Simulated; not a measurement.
# YbSi3, r2SCAN: a self-consistent calculation at fixed positions

Program: an electronic-structure code (development build), plane waves with its own PAW datasets. The cell is a known structure type with other elements put in, at an estimated volume. It was generated, and needn't be a real material.

## Input

Lengths are in Å, energies in eV and positions fractional. Keys for the starting density, mixing and convergence are left out.

```yaml
crystal:
  lattice:
    - [4.036551, 0.0, 0.0]
    - [0.0, 4.036551, 0.0]
    - [0.0, 0.0, 4.036551]
  atoms:
    - { symbol: Yb, position: [0.0, 0.0, 0.0] }
    - { symbol: Si, position: [0.0, 0.5, 0.5] }
    - { symbol: Si, position: [0.5, 0.0, 0.5] }
    - { symbol: Si, position: [0.5, 0.5, 0.0] }
kpoints:
  mp_grid: { grid: [5, 5, 5], shift: [0.5, 0.5, 0.5] }
magnetization:
  spin_polarized: false
scf:
  occupations: { method: fermi_dirac }
  lower_state_search: standard
hamiltonian:
  pseudopotentials: { kind: paw }
  xc: r2scan
basis:
  ecutwfc: 500
```

## Result

- Free energy: -15723.6883 eV per cell, -3930.9221 eV per atom (its zero depends on the PAW datasets)
- Energy extrapolated to zero smearing: -15723.6491 eV per cell
- Valence electrons: 36
- k-points at the start of the run: 10
- Spin: not polarised

Electrons near each atom are the smooth valence density's integral over a sphere (radii in Å: Yb 1.40, Si 1.40). The spheres may overlap, only waves up to 11 Å⁻¹ are summed, and the values aren't ionic charges.

| Atom | Electrons |
|---|---|
| Yb 1 | 22.37 |
| Si 2 | 3.30 |
| Si 3 | 3.30 |
| Si 4 | 3.30 |

Long-wave Fourier components of the smooth valence density, as its integral over the cell times exp(-iG·r), in electrons:

| h k l | d, Å | Re | Im |
|---|---|---|---|
| 0 0 1 | 4.037 | 17.1 | 0.00 |
| 0 1 0 | 4.037 | 17.1 | 0.00 |
| 1 0 0 | 4.037 | 17.1 | 0.00 |
| 0 1 1 | 2.854 | 15.0 | 0.00 |
| 0 1 -1 | 2.854 | 15.0 | 0.00 |
| 1 0 1 | 2.854 | 15.0 | 0.00 |
| 1 0 -1 | 2.854 | 15.0 | 0.00 |
| 1 1 0 | 2.854 | 15.0 | 0.00 |
| 1 -1 0 | 2.854 | 15.0 | 0.00 |
| 1 1 1 | 2.330 | 14.6 | 0.00 |
| 1 1 -1 | 2.330 | 14.6 | 0.00 |
| 1 -1 1 | 2.330 | 14.6 | 0.00 |
| 1 -1 -1 | 2.330 | 14.6 | 0.00 |
| 0 0 2 | 2.018 | 11.9 | 0.00 |

This state isn't known to be the ground state.
